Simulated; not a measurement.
# FeO3Ba, revPBE0: a self-consistent calculation at fixed positions

Program: an electronic-structure code (development build), plane waves with its own PAW datasets. The cell is strained, with displaced atoms. It was generated, and needn't be a real material.

## Input

Lengths are in Å, energies in eV and positions fractional. Keys for the starting density, mixing and convergence are left out.

```yaml
crystal:
  lattice:
    - [3.9969, -0.075801, 0.101868]
    - [-0.075801, 3.907835, 0.128314]
    - [0.101868, 0.128314, 4.188697]
  atoms:
    - { symbol: Fe, position: [0.48575, 0.494623, 0.450453], spin: 4.0 }
    - { symbol: O, position: [0.535408, 0.537067, 0.988348] }
    - { symbol: O, position: [0.042941, 0.523748, 0.479611] }
    - { symbol: O, position: [0.528413, 0.997938, 0.529363] }
    - { symbol: Ba, position: [0.035842, 0.990306, 0.933948] }
kpoints:
  mp_grid: { grid: [3, 3, 3], shift: [0, 0, 0] }
magnetization:
  spin_polarized: true
scf:
  occupations: { method: gaussian, width: 0.0184 }
  lower_state_search: full
hamiltonian:
  pseudopotentials: { kind: paw }
  xc: revpbe0
basis:
  ecutwfc: 420
```

## Result

The hybrid ran on the mesh above. Its free energy and density were then corrected to a 5×5×4 mesh, by adding the change that a revPBE run showed between the two meshes.

- Free energy: -12146.4838 eV per cell, -2429.2968 eV per atom (its zero depends on the PAW datasets)
- Valence electrons: 44
- Spin: collinear
- Total spin moment of the cell: about 4.1 μB

Electrons near each atom are the smooth valence density's integral over a sphere (radii in Å: Fe 1.40, O 0.95, Ba 1.40). The spheres may overlap, only waves up to 11 Å⁻¹ are summed, and the values aren't ionic charges. The spin moments are the program's own, from other spheres that don't overlap.

| Atom | Electrons | Spin moment, μB |
|---|---|---|
| Fe 1 | 16.04 | 3.41 |
| O 2 | 5.65 | 0.00 |
| O 3 | 5.70 | 0.09 |
| O 4 | 5.68 | 0.02 |
| Ba 5 | 7.45 | 0.01 |

Long-wave Fourier components of the smooth valence density, as its integral over the cell times exp(-iG·r), in electrons:

| h k l | d, Å | Re | Im |
|---|---|---|---|
| 0 0 1 | 4.178 | -12.3 | -1.04 |
| 1 0 0 | 3.991 | -12.6 | -1.66 |
| 0 1 0 | 3.900 | -12.3 | 1.89 |
| 1 0 1 | 2.963 | 8.76 | 4.72 |
| 0 1 1 | 2.948 | 8.92 | 6.67 |
| 1 -1 0 | 2.848 | 9.46 | 1.17 |
| 1 0 -1 | 2.814 | 9.04 | -1.18 |
| 0 1 -1 | 2.763 | 8.69 | -4.64 |
| 1 1 0 | 2.734 | 9.01 | 1.45 |
| 1 1 1 | 2.378 | 3.76 | -7.37 |
| 1 -1 -1 | 2.365 | 3.27 | -0.01 |
| 1 -1 1 | 2.342 | 3.78 | -4.24 |
| 1 1 -1 | 2.207 | 1.69 | -2.60 |
| 0 0 2 | 2.089 | 17.1 | 6.02 |

This state isn't known to be the ground state. A hybrid can settle in a wrong state on a partly filled d or f shell, so these values are doubtful.
